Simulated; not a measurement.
# Ni2Tm4As4, PBE: a self-consistent calculation at fixed positions

Program: an electronic-structure code (development build), plane waves with its own PAW datasets. The cell is disordered. It was generated, and needn't be a real material.

## Input

Lengths are in Å, energies in eV and positions fractional. Keys for the starting density, mixing and convergence are left out.

```yaml
crystal:
  lattice:
    - [6.094537, -1.524806, -0.154038]
    - [0.257172, 5.754643, -1.080545]
    - [0.319151, 0.288327, 6.091645]
  atoms:
    - { symbol: Ni, position: [0.47085, 0.410516, 0.134965] }
    - { symbol: Ni, position: [0.501522, 0.267562, 0.494284] }
    - { symbol: Tm, position: [0.20125, 0.620518, 0.875508] }
    - { symbol: Tm, position: [0.547444, 0.787507, 0.49439] }
    - { symbol: Tm, position: [0.960266, 0.245252, 0.453111] }
    - { symbol: Tm, position: [0.790297, 0.949899, 0.973828] }
    - { symbol: As, position: [0.881506, 0.618921, 0.23759] }
    - { symbol: As, position: [0.251881, 0.969825, 0.251747] }
    - { symbol: As, position: [0.202268, 0.129755, 0.798765] }
    - { symbol: As, position: [0.723263, 0.373571, 0.832334] }
kpoints:
  mp_grid: { grid: [3, 3, 3], shift: [0.5, 0.5, 0.5] }
magnetization:
  spin_polarized: false
scf:
  occupations: { method: fermi_dirac }
  lower_state_search: "off"
hamiltonian:
  pseudopotentials: { kind: paw }
  xc: pbe
basis:
  ecutwfc: 420
```

## Result

- Free energy: -82753.5831 eV per cell, -8275.3583 eV per atom (its zero depends on the PAW datasets)
- Energy extrapolated to zero smearing: -82752.8596 eV per cell
- Valence electrons: 188
- k-points at the start of the run: 14
- Spin: not polarised

Electrons near each atom are the smooth valence density's integral over a sphere (radii in Å: Ni 1.38, Tm 1.40, As 1.40). The spheres may overlap, only waves up to 11 Å⁻¹ are summed, and the values aren't ionic charges.

| Atom | Electrons |
|---|---|
| Ni 1 | 17.46 |
| Ni 2 | 17.59 |
| Tm 3 | 20.93 |
| Tm 4 | 20.94 |
| Tm 5 | 20.96 |
| Tm 6 | 20.95 |
| As 7 | 14.08 |
| As 8 | 14.07 |
| As 9 | 14.03 |
| As 10 | 14.15 |

Long-wave Fourier components of the smooth valence density, as its integral over the cell times exp(-iG·r), in electrons:

| h k l | d, Å | Re | Im |
|---|---|---|---|
| 1 0 0 | 6.168 | -10.1 | 4.59 |
| 0 0 1 | 6.050 | 0.59 | -4.37 |
| 0 1 0 | 5.700 | -2.90 | -13.3 |
| 1 -1 0 | 4.652 | 7.39 | 1.08 |
| 0 1 -1 | 4.460 | -11.8 | 17.9 |
| 1 0 -1 | 4.344 | 9.68 | -8.76 |
| 1 0 1 | 4.295 | 21.0 | 1.55 |
| 0 1 1 | 3.895 | -1.57 | 18.3 |
| 1 -1 1 | 3.884 | -8.96 | -20.8 |
| 1 1 0 | 3.837 | 9.67 | -1.58 |
| 1 -1 -1 | 3.519 | 24.9 | 2.74 |
| 1 1 -1 | 3.394 | 22.6 | 36.2 |
| 1 1 1 | 3.106 | 8.18 | 48.9 |
| 2 0 0 | 3.084 | -0.61 | 3.17 |

This state isn't known to be the ground state.
